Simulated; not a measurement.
# La2Se4V2O2, PBE: a self-consistent calculation at fixed positions

Program: an electronic-structure code (development build), plane waves with its own PAW datasets. The cell is strained, with displaced atoms. It was generated, and needn't be a real material.

## Input

Lengths are in Å, energies in eV and positions fractional. Keys for the starting density, mixing and convergence are left out.

```yaml
crystal:
  lattice:
    - [0.002004, 3.96756, -0.005231]
    - [5.987852, -1.98076, 0.004167]
    - [0.026636, 0.011373, -8.645404]
  atoms:
    - { symbol: La, position: [0.287511, 0.468787, 0.803245] }
    - { symbol: La, position: [0.729575, 0.547044, 0.213388] }
    - { symbol: Se, position: [0.927217, 0.905607, 0.809993] }
    - { symbol: Se, position: [0.071087, 0.114985, 0.188153] }
    - { symbol: Se, position: [0.704858, 0.292783, 0.521982] }
    - { symbol: Se, position: [0.405918, 0.758935, 0.454809] }
    - { symbol: V, position: [0.52613, 0.033943, 0.998713] }
    - { symbol: V, position: [0.930457, 0.985015, 0.476828] }
    - { symbol: O, position: [0.68425, 0.319857, 0.912277] }
    - { symbol: O, position: [0.319873, 0.657144, 0.068372] }
kpoints:
  mp_grid: { grid: [5, 3, 2], shift: [0.0, 0.0, 0.0] }
magnetization:
  spin_polarized: false
scf:
  occupations: { method: fermi_dirac }
  lower_state_search: "off"
hamiltonian:
  pseudopotentials: { kind: paw }
  xc: pbe
basis:
  ecutwfc: 420
```

## Result

- Free energy: -41347.6020 eV per cell, -4134.7602 eV per atom (its zero depends on the PAW datasets)
- Energy extrapolated to zero smearing: -41347.3829 eV per cell
- Valence electrons: 124
- k-points at the start of the run: 16
- Spin: not polarised

Electrons near each atom are the smooth valence density's integral over a sphere (radii in Å: La 1.40, Se 1.40, V 1.40, O 0.95). The spheres may overlap, only waves up to 11 Å⁻¹ are summed, and the values aren't ionic charges.

| Atom | Electrons |
|---|---|
| La 1 | 8.18 |
| La 2 | 8.20 |
| Se 3 | 15.04 |
| Se 4 | 15.10 |
| Se 5 | 15.08 |
| Se 6 | 15.31 |
| V 7 | 12.26 |
| V 8 | 12.32 |
| O 9 | 5.70 |
| O 10 | 5.61 |

Long-wave Fourier components of the smooth valence density, as its integral over the cell times exp(-iG·r), in electrons:

| h k l | d, Å | Re | Im |
|---|---|---|---|
| 0 0 1 | 8.645 | -2.64 | -3.42 |
| 0 1 0 | 5.989 | 20.8 | -1.91 |
| 0 1 1 | 4.929 | 0.41 | -4.87 |
| 0 1 -1 | 4.917 | 4.07 | -2.87 |
| 0 0 2 | 4.323 | 19.8 | 8.18 |
| 1 0 0 | 3.767 | 1.57 | 11.0 |
| 1 -1 0 | 3.765 | 4.25 | 8.35 |
| 0 1 2 | 3.510 | -4.63 | 2.54 |
| 0 1 -2 | 3.500 | 18.6 | -5.02 |
| 1 0 1 | 3.458 | -7.76 | -7.68 |
| 1 -1 1 | 3.454 | 7.62 | -5.67 |
| 1 -1 -1 | 3.450 | 0.65 | -3.65 |
| 1 0 -1 | 3.450 | 6.92 | -8.50 |
| 0 2 0 | 2.994 | 3.33 | 2.84 |

This state isn't known to be the ground state.
